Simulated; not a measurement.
# Ce4Rh4Te4, PBE: a self-consistent calculation at fixed positions

Program: an electronic-structure code (development build), plane waves with its own PAW datasets. The cell is a known structure type with other elements put in, then strained and with its atoms displaced. It was generated, and needn't be a real material.

## Input

Lengths are in Å, energies in eV and positions fractional. Keys for the starting density, mixing and convergence are left out.

```yaml
crystal:
  lattice:
    - [7.300577, -0.006265, -0.007863]
    - [-0.003901, 4.54288, -0.006337]
    - [-0.008331, -0.010783, 7.71923]
  atoms:
    - { symbol: Ce, position: [0.020322, 0.259779, 0.686176] }
    - { symbol: Ce, position: [0.494326, 0.745159, 0.215188] }
    - { symbol: Ce, position: [0.532488, 0.247536, 0.81035] }
    - { symbol: Ce, position: [0.000902, 0.737736, 0.292957] }
    - { symbol: Rh, position: [0.297924, 0.261872, 0.402912] }
    - { symbol: Rh, position: [0.186145, 0.749709, 0.920396] }
    - { symbol: Rh, position: [0.813764, 0.264365, 0.093916] }
    - { symbol: Rh, position: [0.708968, 0.776122, 0.609842] }
    - { symbol: Te, position: [0.185892, 0.257309, 0.073291] }
    - { symbol: Te, position: [0.321995, 0.775585, 0.587641] }
    - { symbol: Te, position: [0.672391, 0.244761, 0.400491] }
    - { symbol: Te, position: [0.804792, 0.7561, 0.906117] }
kpoints:
  mp_grid: { grid: [3, 4, 3], shift: [0.0, 0.5, 0.0] }
magnetization:
  spin_polarized: false
scf:
  occupations: { method: fermi_dirac }
  lower_state_search: "off"
hamiltonian:
  pseudopotentials: { kind: paw }
  xc: pbe
basis:
  ecutwfc: 420
```

## Result

- Free energy: -79844.3617 eV per cell, -6653.6968 eV per atom (its zero depends on the PAW datasets)
- Energy extrapolated to zero smearing: -79843.9246 eV per cell
- Valence electrons: 180
- k-points at the start of the run: 18
- Spin: not polarised

Electrons near each atom are the smooth valence density's integral over a sphere (radii in Å: Ce 1.40, Rh 1.40, Te 1.40). The spheres may overlap, only waves up to 11 Å⁻¹ are summed, and the values aren't ionic charges.

| Atom | Electrons |
|---|---|
| Ce 1 | 9.41 |
| Ce 2 | 9.47 |
| Ce 3 | 9.44 |
| Ce 4 | 9.42 |
| Rh 5 | 16.45 |
| Rh 6 | 16.46 |
| Rh 7 | 16.47 |
| Rh 8 | 16.52 |
| Te 9 | 14.43 |
| Te 10 | 14.34 |
| Te 11 | 14.38 |
| Te 12 | 14.47 |

Long-wave Fourier components of the smooth valence density, as its integral over the cell times exp(-iG·r), in electrons:

| h k l | d, Å | Re | Im |
|---|---|---|---|
| 0 0 1 | 7.719 | 2.09 | -0.41 |
| 1 0 0 | 7.301 | 1.18 | 0.61 |
| 1 0 -1 | 5.310 | 27.0 | 0.47 |
| 1 0 1 | 5.298 | 20.4 | 1.66 |
| 0 1 0 | 4.543 | 1.07 | -0.21 |
| 0 1 -1 | 3.920 | 24.2 | -4.09 |
| 0 1 1 | 3.910 | -31.3 | 4.29 |
| 1 -1 0 | 3.860 | -1.46 | 1.27 |
| 0 0 2 | 3.860 | 17.6 | 0.87 |
| 1 1 0 | 3.854 | -3.63 | 1.89 |
| 2 0 0 | 3.650 | -43.4 | -4.17 |
| 1 -1 1 | 3.454 | -5.56 | 1.09 |
| 1 1 -1 | 3.453 | 6.10 | 2.77 |
| 1 -1 -1 | 3.451 | -3.81 | -4.20 |

This state isn't known to be the ground state.
